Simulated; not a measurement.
# Ni3Se2Pb2, PBE +U: a self-consistent calculation at fixed positions

Program: an electronic-structure code (development build), plane waves with its own PAW datasets. The cell is strained, with displaced atoms. It was generated, and needn't be a real material.

## Input

Lengths are in Å, energies in eV and positions fractional. Keys for the starting density, mixing and convergence are left out.

```yaml
crystal:
  lattice:
    - [2.688663, 5.012216, 0.197539]
    - [-2.794902, 5.073553, 0.204077]
    - [0.02987, -3.165334, 4.802194]
  atoms:
    - { symbol: Ni, position: [0.96596, 0.983591, 0.493651] }
    - { symbol: Ni, position: [0.505887, 0.981792, 0.437062] }
    - { symbol: Ni, position: [0.000956, 0.482253, 0.429243] }
    - { symbol: Se, position: [0.337611, 0.226883, 0.853761] }
    - { symbol: Se, position: [0.65634, 0.724324, 0.14418] }
    - { symbol: Pb, position: [0.425373, 0.585426, 0.523701] }
    - { symbol: Pb, position: [0.979678, 0.004485, 0.073648] }
kpoints:
  mp_grid: { grid: [4, 4, 4], shift: [0.5, 0.5, 0.5] }
magnetization:
  spin_polarized: false
scf:
  occupations: { method: fermi_dirac }
  lower_state_search: "off"
hamiltonian:
  pseudopotentials: { kind: paw }
  xc: pbe
  hubbard:
    projectors: all-electron-ortho-atomic
    sites: [{ species: Ni, l: d, u_eff: 4.21 }]
basis:
  ecutwfc: 420
```

## Result

- Free energy: -52262.8741 eV per cell, -7466.1249 eV per atom (its zero depends on the PAW datasets)
- Energy extrapolated to zero smearing: -52262.8261 eV per cell
- Valence electrons: 114
- k-points at the start of the run: 32
- Spin: not polarised

Electrons near each atom are the smooth valence density's integral over a sphere (radii in Å: Ni 1.38, Se 1.40, Pb 1.40). The spheres may overlap, only waves up to 11 Å⁻¹ are summed, and the values aren't ionic charges.

| Atom | Electrons |
|---|---|
| Ni 1 | 17.81 |
| Ni 2 | 18.56 |
| Ni 3 | 17.84 |
| Se 4 | 14.94 |
| Se 5 | 15.99 |
| Pb 6 | 12.08 |
| Pb 7 | 12.05 |

Eigenvalues of the Hubbard occupation matrices (for one spin):

- Ni 1 3d: 0.82 0.89 0.93 0.95 0.95
- Ni 2 3d: 0.79 0.92 0.94 0.94 0.95
- Ni 3 3d: 0.79 0.93 0.93 0.95 0.96

Long-wave Fourier components of the smooth valence density, as its integral over the cell times exp(-iG·r), in electrons:

| h k l | d, Å | Re | Im |
|---|---|---|---|
| 0 0 1 | 4.924 | -29.9 | -16.9 |
| 0 1 0 | 4.670 | 17.1 | 6.66 |
| 1 1 -1 | 4.650 | 11.1 | -10.3 |
| 1 0 0 | 4.590 | 2.24 | 0.21 |
| 1 1 0 | 4.320 | -18.0 | -1.39 |
| 0 1 -1 | 3.988 | -18.0 | -4.30 |
| 1 0 -1 | 3.942 | -24.4 | 7.96 |
| 0 1 1 | 2.998 | 15.3 | -7.05 |
| 1 0 1 | 2.974 | 8.47 | -4.37 |
| 1 2 -1 | 2.889 | 20.2 | 2.50 |
| 1 1 -2 | 2.870 | 19.5 | 31.6 |
| 2 1 -1 | 2.834 | 17.7 | 5.38 |
| 1 -1 0 | 2.741 | 14.4 | 9.30 |
| 1 1 1 | 2.641 | -8.62 | 3.88 |

This state isn't known to be the ground state.
